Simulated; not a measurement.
# Fe2Cl4Sr2IrSb4, r2SCAN: a self-consistent calculation at fixed positions

Program: an electronic-structure code (development build), plane waves with its own PAW datasets. The cell is a stack of two films. It was generated, and needn't be a real material.

## Input

Lengths are in Å, energies in eV and positions fractional. Keys for the starting density, mixing and convergence are left out.

```yaml
crystal:
  lattice:
    - [4.295996, -0.012034, -0.098052]
    - [-2.168397, 6.909808, 0.092595]
    - [-0.257705, 0.067551, 10.71961]
  atoms:
    - { symbol: Fe, position: [0.626706, 0.562096, 0.109741] }
    - { symbol: Fe, position: [0.087415, 0.468975, 0.320289] }
    - { symbol: Cl, position: [0.993096, 0.285096, 0.161021] }
    - { symbol: Cl, position: [0.448746, 0.19381, 0.368193] }
    - { symbol: Cl, position: [0.269895, 0.833018, 0.053051] }
    - { symbol: Cl, position: [0.72882, 0.737909, 0.268171] }
    - { symbol: Sr, position: [0.920318, 0.38126, 0.603534] }
    - { symbol: Sr, position: [0.66183, 0.853939, 0.754592] }
    - { symbol: Ir, position: [0.344678, 0.204554, 0.941546] }
    - { symbol: Sb, position: [0.297429, 0.11974, 0.680306] }
    - { symbol: Sb, position: [0.83369, 0.198526, 0.946194] }
    - { symbol: Sb, position: [0.109379, 0.74631, 0.502078] }
    - { symbol: Sb, position: [0.474543, 0.486546, 0.859008] }
kpoints:
  mp_grid: { grid: [5, 3, 2], shift: [0.0, 0.0, 0.0] }
magnetization:
  spin_polarized: false
scf:
  occupations: { method: fermi_dirac, width: 0.0474 }
  lower_state_search: "off"
hamiltonian:
  pseudopotentials: { kind: paw }
  xc: r2scan
basis:
  ecutwfc: 500
```

## Result

- Free energy: -58352.4243 eV per cell, -4488.6480 eV per atom (its zero depends on the PAW datasets)
- Energy extrapolated to zero smearing: -58352.3806 eV per cell
- Valence electrons: 157
- k-points at the start of the run: 16
- Spin: not polarised

Electrons near each atom are the smooth valence density's integral over a sphere (radii in Å: Fe 1.40, Cl 1.28, Sr 1.40, Ir 1.40, Sb 1.40). The spheres may overlap, only waves up to 11 Å⁻¹ are summed, and the values aren't ionic charges.

| Atom | Electrons |
|---|---|
| Fe 1 | 15.33 |
| Fe 2 | 15.27 |
| Cl 3 | 6.40 |
| Cl 4 | 6.12 |
| Cl 5 | 6.13 |
| Cl 6 | 6.28 |
| Sr 7 | 8.25 |
| Sr 8 | 8.24 |
| Ir 9 | 17.28 |
| Sb 10 | 13.39 |
| Sb 11 | 14.17 |
| Sb 12 | 13.08 |
| Sb 13 | 13.79 |

Long-wave Fourier components of the smooth valence density, as its integral over the cell times exp(-iG·r), in electrons:

| h k l | d, Å | Re | Im |
|---|---|---|---|
| 0 0 1 | 10.710 | 20.0 | 6.36 |
| 0 1 0 | 6.903 | -21.1 | -20.7 |
| 0 1 1 | 5.835 | 11.3 | 3.42 |
| 0 1 -1 | 5.770 | -17.0 | -42.3 |
| 0 0 2 | 5.355 | 6.39 | 8.14 |
| 0 1 2 | 4.257 | 19.9 | -8.48 |
| 0 1 -2 | 4.206 | -9.23 | 1.25 |
| 1 -1 0 | 4.105 | 6.99 | -9.87 |
| 1 0 0 | 4.093 | -4.22 | -10.9 |
| 1 -1 -1 | 3.897 | 18.1 | -4.15 |
| 1 0 -1 | 3.876 | -32.3 | 28.7 |
| 1 -1 1 | 3.772 | 31.9 | 16.6 |
| 1 0 1 | 3.772 | -19.3 | -2.33 |
| 0 0 3 | 3.570 | 12.1 | 10.6 |

This state isn't known to be the ground state.
